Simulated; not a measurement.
# N8Os4, a composed functional: a self-consistent calculation at fixed positions

Program: an electronic-structure code (development build), plane waves with its own PAW datasets. The cell is a known structure type with other elements put in, at an estimated volume. It was generated, and needn't be a real material.

## Input

Lengths are in Å, energies in eV and positions fractional. Keys for the starting density, mixing and convergence are left out.

```yaml
crystal:
  lattice:
    - [4.614164, 0.0, 0.0]
    - [0.0, 4.614164, 0.0]
    - [0.0, 0.0, 4.614164]
  atoms:
    - { symbol: "N", position: [0.38, 0.38, 0.38] }
    - { symbol: "N", position: [0.12, 0.62, 0.88] }
    - { symbol: "N", position: [0.88, 0.12, 0.62] }
    - { symbol: "N", position: [0.62, 0.88, 0.12] }
    - { symbol: "N", position: [0.62, 0.62, 0.62] }
    - { symbol: "N", position: [0.88, 0.38, 0.12] }
    - { symbol: "N", position: [0.12, 0.88, 0.38] }
    - { symbol: "N", position: [0.38, 0.12, 0.88] }
    - { symbol: Os, position: [0.0, 0.0, 0.0] }
    - { symbol: Os, position: [0.5, 0.0, 0.5] }
    - { symbol: Os, position: [0.5, 0.5, 0.0] }
    - { symbol: Os, position: [0.0, 0.5, 0.5] }
kpoints:
  mp_grid: { grid: [4, 4, 4], shift: [0.5, 0.5, 0.5] }
magnetization:
  spin_polarized: false
scf:
  occupations: { method: fermi_dirac }
  lower_state_search: "off"
hamiltonian:
  pseudopotentials: { kind: paw }
  xc: { exchange: { rpw86: 0.71, b88: 0.29 }, correlation: vwn5 }
basis:
  ecutwfc: 420
```

## Result

- Free energy: -49287.7802 eV per cell, -4107.3150 eV per atom (its zero depends on the PAW datasets)
- Energy extrapolated to zero smearing: -49287.6555 eV per cell
- Valence electrons: 104
- k-points at the start of the run: 4
- Spin: not polarised

Electrons near each atom are the smooth valence density's integral over a sphere (radii in Å: N 1.02, Os 1.40). The spheres may overlap, only waves up to 11 Å⁻¹ are summed, and the values aren't ionic charges.

| Atom | Electrons |
|---|---|
| N 1 | 5.33 |
| N 2 | 5.33 |
| N 3 | 5.33 |
| N 4 | 5.33 |
| N 5 | 5.33 |
| N 6 | 5.33 |
| N 7 | 5.33 |
| N 8 | 5.33 |
| Os 9 | 16.32 |
| Os 10 | 16.32 |
| Os 11 | 16.32 |
| Os 12 | 16.32 |

Long-wave Fourier components of the smooth valence density, as its integral over the cell times exp(-iG·r), in electrons:

| h k l | d, Å | Re | Im |
|---|---|---|---|
| 1 1 1 | 2.664 | 22.3 | 0.00 |
| 1 1 -1 | 2.664 | 22.3 | 0.00 |
| 1 -1 1 | 2.664 | 22.3 | 0.00 |
| 1 -1 -1 | 2.664 | 22.3 | 0.00 |
| 0 0 2 | 2.307 | 27.4 | 0.00 |
| 0 2 0 | 2.307 | 27.4 | 0.00 |
| 2 0 0 | 2.307 | 27.4 | 0.00 |
| 0 2 1 | 2.063 | 12.5 | 0.00 |
| 0 2 -1 | 2.063 | -12.5 | 0.00 |
| 1 0 2 | 2.063 | 12.5 | 0.00 |
| 1 0 -2 | 2.063 | -12.5 | 0.00 |
| 2 1 0 | 2.063 | 12.5 | 0.00 |
| 2 -1 0 | 2.063 | -12.5 | 0.00 |
| 1 1 2 | 1.884 | -7.78 | 0.00 |

This state isn't known to be the ground state.
